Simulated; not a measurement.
# BaEuOs3, PBE: a self-consistent calculation at fixed positions

Program: an electronic-structure code (development build), plane waves with its own PAW datasets. The cell is disordered. It was generated, and needn't be a real material.

## Input

Lengths are in Å, energies in eV and positions fractional. Keys for the starting density, mixing and convergence are left out.

```yaml
crystal:
  lattice:
    - [4.110591, -0.14889, 0.087322]
    - [-0.761707, 5.552436, -0.593842]
    - [0.505726, -0.663632, 5.27785]
  atoms:
    - { symbol: Ba, position: [0.166468, 0.767417, 0.816907] }
    - { symbol: Eu, position: [0.572635, 0.292409, 0.703262] }
    - { symbol: Os, position: [0.001511, 0.394267, 0.179523] }
    - { symbol: Os, position: [0.506064, 0.735105, 0.284967] }
    - { symbol: Os, position: [0.061061, 0.024878, 0.371524] }
kpoints:
  mp_grid: { grid: [5, 4, 4], shift: [0.5, 0.5, 0.5] }
magnetization:
  spin_polarized: false
scf:
  occupations: { method: fermi_dirac }
  lower_state_search: "off"
hamiltonian:
  pseudopotentials: { kind: paw }
  xc: pbe
basis:
  ecutwfc: 420
```

## Result

- Free energy: -48859.4167 eV per cell, -9771.8833 eV per atom (its zero depends on the PAW datasets)
- Energy extrapolated to zero smearing: -48858.9749 eV per cell
- Valence electrons: 75
- k-points at the start of the run: 40
- Spin: not polarised

Electrons near each atom are the smooth valence density's integral over a sphere (radii in Å: Ba 1.40, Eu 1.40, Os 1.40). The spheres may overlap, only waves up to 11 Å⁻¹ are summed, and the values aren't ionic charges.

| Atom | Electrons |
|---|---|
| Ba 1 | 7.58 |
| Eu 2 | 14.87 |
| Os 3 | 14.65 |
| Os 4 | 14.79 |
| Os 5 | 14.87 |

Long-wave Fourier components of the smooth valence density, as its integral over the cell times exp(-iG·r), in electrons:

| h k l | d, Å | Re | Im |
|---|---|---|---|
| 0 1 0 | 5.411 | -1.44 | -3.52 |
| 0 0 1 | 5.171 | -7.49 | -15.0 |
| 0 1 -1 | 4.241 | -20.7 | 2.76 |
| 1 0 0 | 4.038 | 2.68 | -3.37 |
| 1 -1 0 | 3.497 | -2.20 | 1.28 |
| 0 1 1 | 3.380 | -0.08 | -0.44 |
| 1 0 1 | 3.318 | 0.01 | -13.3 |
| 1 -1 1 | 3.239 | 14.3 | -1.96 |
| 1 0 -1 | 3.063 | 6.88 | 11.9 |
| 1 1 0 | 3.027 | 10.7 | -10.8 |
| 0 2 0 | 2.705 | -8.53 | 8.92 |
| 1 1 -1 | 2.687 | 14.1 | -7.04 |
| 0 2 -1 | 2.653 | -0.64 | 13.4 |
| 1 -1 -1 | 2.644 | -28.5 | 7.79 |

This state isn't known to be the ground state.
